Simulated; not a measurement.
# I2Li2O3H8, r2SCAN: a self-consistent calculation at fixed positions

Program: an electronic-structure code (development build), plane waves with its own PAW datasets. The cell is a crystal's, with a point defect. It was generated, and needn't be a real material.

## Input

Lengths are in Å, energies in eV and positions fractional. Keys for the starting density, mixing and convergence are left out.

```yaml
crystal:
  lattice:
    - [5.426575, 0.031746, -0.069015]
    - [2.694413, 6.422201, -0.014148]
    - [1.058539, 3.167801, 6.092923]
  atoms:
    - { symbol: I, position: [0.261688, 0.134422, 0.22001] }
    - { symbol: I, position: [0.723755, 0.869503, 0.787464] }
    - { symbol: Li, position: [0.301076, 0.412955, 0.48018] }
    - { symbol: Li, position: [0.708173, 0.581344, 0.536113] }
    - { symbol: O, position: [0.006388, 0.295909, 0.695955] }
    - { symbol: O, position: [0.614381, 0.489632, 0.300388] }
    - { symbol: O, position: [0.387762, 0.530762, 0.681421] }
    - { symbol: H, position: [0.984892, 0.715499, 0.16573] }
    - { symbol: H, position: [0.018668, 0.298394, 0.838657] }
    - { symbol: H, position: [0.06588, 0.813281, 0.290017] }
    - { symbol: H, position: [0.938397, 0.192465, 0.716632] }
    - { symbol: H, position: [0.558872, 0.637889, 0.165143] }
    - { symbol: H, position: [0.435717, 0.375434, 0.833453] }
    - { symbol: H, position: [0.722107, 0.378835, 0.264672] }
    - { symbol: H, position: [0.275288, 0.631332, 0.733824] }
kpoints:
  mp_grid: { grid: [4, 3, 3], shift: [0.0, 0.0, 0.5] }
magnetization:
  spin_polarized: false
scf:
  occupations: { method: fermi_dirac }
  lower_state_search: "off"
hamiltonian:
  pseudopotentials: { kind: paw }
  xc: r2scan
total_charge: -1
basis:
  ecutwfc: 500
```

## Result

- Free energy: -17298.6347 eV per cell, -1153.2423 eV per atom (its zero depends on the PAW datasets)
- Energy extrapolated to zero smearing: -17298.5864 eV per cell
- Valence electrons: 67
- k-points at the start of the run: 19
- Spin: not polarised

Electrons near each atom are the smooth valence density's integral over a sphere (radii in Å: I 1.40, Li 1.40, O 0.95, H 0.66). The spheres may overlap, only waves up to 11 Å⁻¹ are summed, and the values aren't ionic charges.

| Atom | Electrons |
|---|---|
| I 1 | 15.14 |
| I 2 | 15.17 |
| Li 3 | 2.82 |
| Li 4 | 3.13 |
| O 5 | 6.11 |
| O 6 | 6.12 |
| O 7 | 6.03 |
| H 8 | 0.55 |
| H 9 | 0.93 |
| H 10 | 0.55 |
| H 11 | 1.32 |
| H 12 | 1.02 |
| H 13 | 0.85 |
| H 14 | 1.29 |
| H 15 | 1.19 |

Long-wave Fourier components of the smooth valence density, as its integral over the cell times exp(-iG·r), in electrons:

| h k l | d, Å | Re | Im |
|---|---|---|---|
| 0 0 1 | 6.096 | -3.49 | 4.71 |
| 0 1 0 | 5.679 | 0.81 | -4.44 |
| 0 1 1 | 5.663 | -2.83 | 0.69 |
| 1 0 0 | 4.985 | -5.81 | -0.45 |
| 1 1 0 | 4.716 | -13.7 | -6.01 |
| 1 1 1 | 4.532 | -21.2 | -0.24 |
| 1 0 -1 | 3.965 | 18.7 | -2.42 |
| 1 0 1 | 3.761 | -15.0 | 4.22 |
| 0 1 -1 | 3.437 | 21.1 | 2.79 |
| 0 1 2 | 3.426 | -14.8 | 6.06 |
| 1 2 1 | 3.358 | 3.85 | -5.05 |
| 1 -1 -1 | 3.259 | 28.1 | 1.10 |
| 1 1 -1 | 3.244 | 6.02 | 3.41 |
| 0 2 1 | 3.203 | -24.7 | -3.21 |

This state isn't known to be the ground state.
